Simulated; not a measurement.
# NSH3, a composed functional: a self-consistent calculation at fixed positions

Program: an electronic-structure code (development build), plane waves with its own PAW datasets. The system is an isolated atom, molecule or cluster in a periodic box.

## Input

Lengths are in Å, energies in eV and positions fractional. Keys for the starting density, mixing and convergence are left out.

```yaml
crystal:
  lattice:
    - [13.20597, 0.0, 0.0]
    - [0.0, 12.389672, 0.0]
    - [0.0, 0.0, 12.294191]
  atoms:
    - { symbol: "N", position: [0.476321821, 0.508528547, 0.55746952] }
    - { symbol: S, position: [0.544246898, 0.572750517, 0.460888191] }
    - { symbol: H, position: [0.498926238, 0.427249483, 0.569432362] }
    - { symbol: H, position: [0.40084, 0.493294456, 0.528321254] }
    - { symbol: H, position: [0.59916, 0.495721933, 0.430567638] }
kpoints:
  mp_grid: { grid: [1, 1, 1], shift: [0, 0, 0] }
magnetization:
  spin_polarized: false
scf:
  occupations: { method: gaussian, width: 0.1777 }
hamiltonian:
  pseudopotentials: { kind: paw }
  xc:
    exchange: hjs_pbesol
    correlation: pbesol
    exx: { coeff: 0.232, omega: 0.242 }
basis:
  ecutwfc: 420
```

## Result

- Free energy: -1316.8419 eV per cell, -263.3684 eV per atom (its zero depends on the PAW datasets)
- Valence electrons: 14
- k-points at the start of the run: 1
- Spin: not polarised

Electrons near each atom are the smooth valence density's integral over a sphere (radii in Å: N 1.02, S 1.32, H 0.66). The spheres may overlap, only waves up to 11 Å⁻¹ are summed, and the values aren't ionic charges.

| Atom | Electrons |
|---|---|
| N 1 | 5.32 |
| S 2 | 5.94 |
| H 3 | 0.88 |
| H 4 | 0.87 |
| H 5 | 0.86 |

Long-wave Fourier components of the smooth valence density, as its integral over the cell times exp(-iG·r), in electrons:

| h k l | d, Å | Re | Im |
|---|---|---|---|
| 1 0 0 | 13.206 | -13.0 | 0.88 |
| 0 1 0 | 12.390 | -12.8 | 2.49 |
| 0 0 1 | 12.294 | -12.7 | 0.55 |
| 1 1 0 | 9.036 | 11.2 | -2.93 |
| 1 -1 0 | 9.036 | 12.5 | 1.62 |
| 1 0 1 | 8.998 | 12.7 | -1.42 |
| 1 0 -1 | 8.998 | 10.9 | -0.18 |
| 0 1 1 | 8.727 | 12.3 | -2.96 |
| 0 1 -1 | 8.727 | 11.0 | -1.61 |
| 1 1 1 | 7.281 | -11.6 | 3.56 |
| 1 1 -1 | 7.281 | -8.74 | 1.80 |
| 1 -1 1 | 7.281 | -11.7 | -0.91 |
| 1 -1 -1 | 7.281 | -11.1 | -2.08 |
| 2 0 0 | 6.603 | 10.2 | -1.31 |

This state isn't known to be the ground state.
